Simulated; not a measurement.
# Ca3Mg3Tl3, PBEsol: a self-consistent calculation at fixed positions

Program: an electronic-structure code (development build), plane waves with its own PAW datasets. The cell is a known structure type with other elements put in, then strained and with its atoms displaced. It was generated, and needn't be a real material.

## Input

Lengths are in Å, energies in eV and positions fractional. Keys for the starting density, mixing and convergence are left out.

```yaml
crystal:
  lattice:
    - [7.529054, 0.18678, -0.279831]
    - [-3.602771, 6.344058, 0.095797]
    - [-0.171144, -0.031157, 4.795534]
  atoms:
    - { symbol: Ca, position: [0.422611, 0.991733, 0.993774] }
    - { symbol: Ca, position: [0.56781, 0.563892, 0.011856] }
    - { symbol: Ca, position: [0.00247, 0.407789, 0.998003] }
    - { symbol: Mg, position: [0.755607, 0.000354, 0.510447] }
    - { symbol: Mg, position: [0.25283, 0.249033, 0.488195] }
    - { symbol: Mg, position: [0.002042, 0.76014, 0.488759] }
    - { symbol: Tl, position: [0.014295, 0.001427, 0.022255] }
    - { symbol: Tl, position: [0.677937, 0.332669, 0.502548] }
    - { symbol: Tl, position: [0.340086, 0.66714, 0.503551] }
kpoints:
  mp_grid: { grid: [3, 3, 4], shift: [0.0, 0.5, 0.0] }
magnetization:
  spin_polarized: false
scf:
  occupations: { method: fermi_dirac }
  lower_state_search: "off"
hamiltonian:
  pseudopotentials: { kind: paw }
  xc: pbesol
basis:
  ecutwfc: 420
```

## Result

- Free energy: -45007.1230 eV per cell, -5000.7914 eV per atom (its zero depends on the PAW datasets)
- Energy extrapolated to zero smearing: -45007.0234 eV per cell
- Valence electrons: 99
- k-points at the start of the run: 19
- Spin: not polarised

Electrons near each atom are the smooth valence density's integral over a sphere (radii in Å: Ca 1.40, Mg 1.40, Tl 1.40). The spheres may overlap, only waves up to 11 Å⁻¹ are summed, and the values aren't ionic charges.

| Atom | Electrons |
|---|---|
| Ca 1 | 8.44 |
| Ca 2 | 8.43 |
| Ca 3 | 8.45 |
| Mg 4 | 8.95 |
| Mg 5 | 8.96 |
| Mg 6 | 8.95 |
| Tl 7 | 11.48 |
| Tl 8 | 11.46 |
| Tl 9 | 11.46 |

Long-wave Fourier components of the smooth valence density, as its integral over the cell times exp(-iG·r), in electrons:

| h k l | d, Å | Re | Im |
|---|---|---|---|
| 1 0 0 | 6.627 | 2.68 | -1.11 |
| 0 1 0 | 6.431 | 3.27 | -1.04 |
| 1 -1 0 | 6.349 | 3.16 | 0.53 |
| 0 0 1 | 4.786 | -12.6 | -1.85 |
| 1 0 -1 | 4.014 | 4.97 | -0.05 |
| 1 -1 -1 | 3.929 | 5.49 | 2.56 |
| 0 1 -1 | 3.859 | 3.74 | -0.50 |
| 0 1 1 | 3.820 | 3.94 | -1.00 |
| 1 1 0 | 3.805 | 12.1 | 1.99 |
| 1 0 1 | 3.758 | 2.80 | -3.18 |
| 2 -1 0 | 3.754 | 10.3 | -6.48 |
| 1 -1 1 | 3.723 | 2.71 | -2.98 |
| 1 -2 0 | 3.647 | 8.29 | 2.14 |
| 2 0 0 | 3.314 | 5.55 | 0.39 |

This state isn't known to be the ground state.
